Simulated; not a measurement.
# Rh4Si4Nb4, PBE: a self-consistent calculation at fixed positions

Program: an electronic-structure code (development build), plane waves with its own PAW datasets. The cell is strained, with displaced atoms. It was generated, and needn't be a real material.

## Input

Lengths are in Å, energies in eV and positions fractional. Keys for the starting density, mixing and convergence are left out.

```yaml
crystal:
  lattice:
    - [6.350791, 0.003341, -0.023626]
    - [0.001961, 3.805757, -0.055773]
    - [-0.026987, -0.108521, 7.401325]
  atoms:
    - { symbol: Rh, position: [0.163419, 0.251063, 0.584542] }
    - { symbol: Rh, position: [0.335786, 0.683653, 0.044203] }
    - { symbol: Rh, position: [0.642288, 0.269268, 0.939909] }
    - { symbol: Rh, position: [0.889259, 0.71078, 0.427399] }
    - { symbol: Si, position: [0.777288, 0.25526, 0.645466] }
    - { symbol: Si, position: [0.746339, 0.712462, 0.095913] }
    - { symbol: Si, position: [0.292858, 0.262349, 0.857055] }
    - { symbol: Si, position: [0.201924, 0.765365, 0.352355] }
    - { symbol: Nb, position: [0.024154, 0.259741, 0.167461] }
    - { symbol: Nb, position: [0.425628, 0.733732, 0.66677] }
    - { symbol: Nb, position: [0.517082, 0.311922, 0.351903] }
    - { symbol: Nb, position: [0.984621, 0.736019, 0.83362] }
kpoints:
  mp_grid: { grid: [3, 5, 3], shift: [0.0, 0.0, 0.0] }
magnetization:
  spin_polarized: false
scf:
  occupations: { method: tetrahedron }
  lower_state_search: "off"
hamiltonian:
  pseudopotentials: { kind: paw }
  xc: pbe
basis:
  ecutwfc: 420
```

## Result

- Free energy: -46369.6582 eV per cell, -3864.1382 eV per atom (its zero depends on the PAW datasets)
- Valence electrons: 136
- k-points at the start of the run: 23
- Spin: not polarised

Electrons near each atom are the smooth valence density's integral over a sphere (radii in Å: Rh 1.40, Si 1.40, Nb 1.40). The spheres may overlap, only waves up to 11 Å⁻¹ are summed, and the values aren't ionic charges.

| Atom | Electrons |
|---|---|
| Rh 1 | 16.86 |
| Rh 2 | 16.77 |
| Rh 3 | 16.85 |
| Rh 4 | 16.68 |
| Si 5 | 3.79 |
| Si 6 | 4.20 |
| Si 7 | 4.84 |
| Si 8 | 4.42 |
| Nb 9 | 11.44 |
| Nb 10 | 11.55 |
| Nb 11 | 11.22 |
| Nb 12 | 11.47 |

Long-wave Fourier components of the smooth valence density, as the integral over the cell of the density times exp(-iG·r), in electrons:

| h k l | d, Å | Re | Im |
|---|---|---|---|
| 0 0 1 | 7.399 | 1.71 | 3.91 |
| 1 0 0 | 6.351 | 3.85 | -8.69 |
| 1 0 -1 | 4.837 | -17.0 | 5.54 |
| 1 0 1 | 4.801 | -7.41 | -0.14 |
| 0 1 0 | 3.804 | -15.8 | -0.81 |
| 0 0 2 | 3.699 | 17.8 | 1.90 |
| 0 1 -1 | 3.425 | 0.79 | -3.38 |
| 0 1 1 | 3.344 | -5.02 | 3.50 |
| 1 1 0 | 3.265 | 6.72 | 6.02 |
| 1 -1 0 | 3.262 | 0.36 | -4.33 |
| 1 0 -2 | 3.207 | 21.6 | 1.74 |
| 1 0 2 | 3.186 | -29.5 | -0.99 |
| 2 0 0 | 3.175 | 9.60 | 3.96 |
| 1 1 -1 | 3.019 | 25.3 | 2.32 |

This state isn't known to be the ground state.
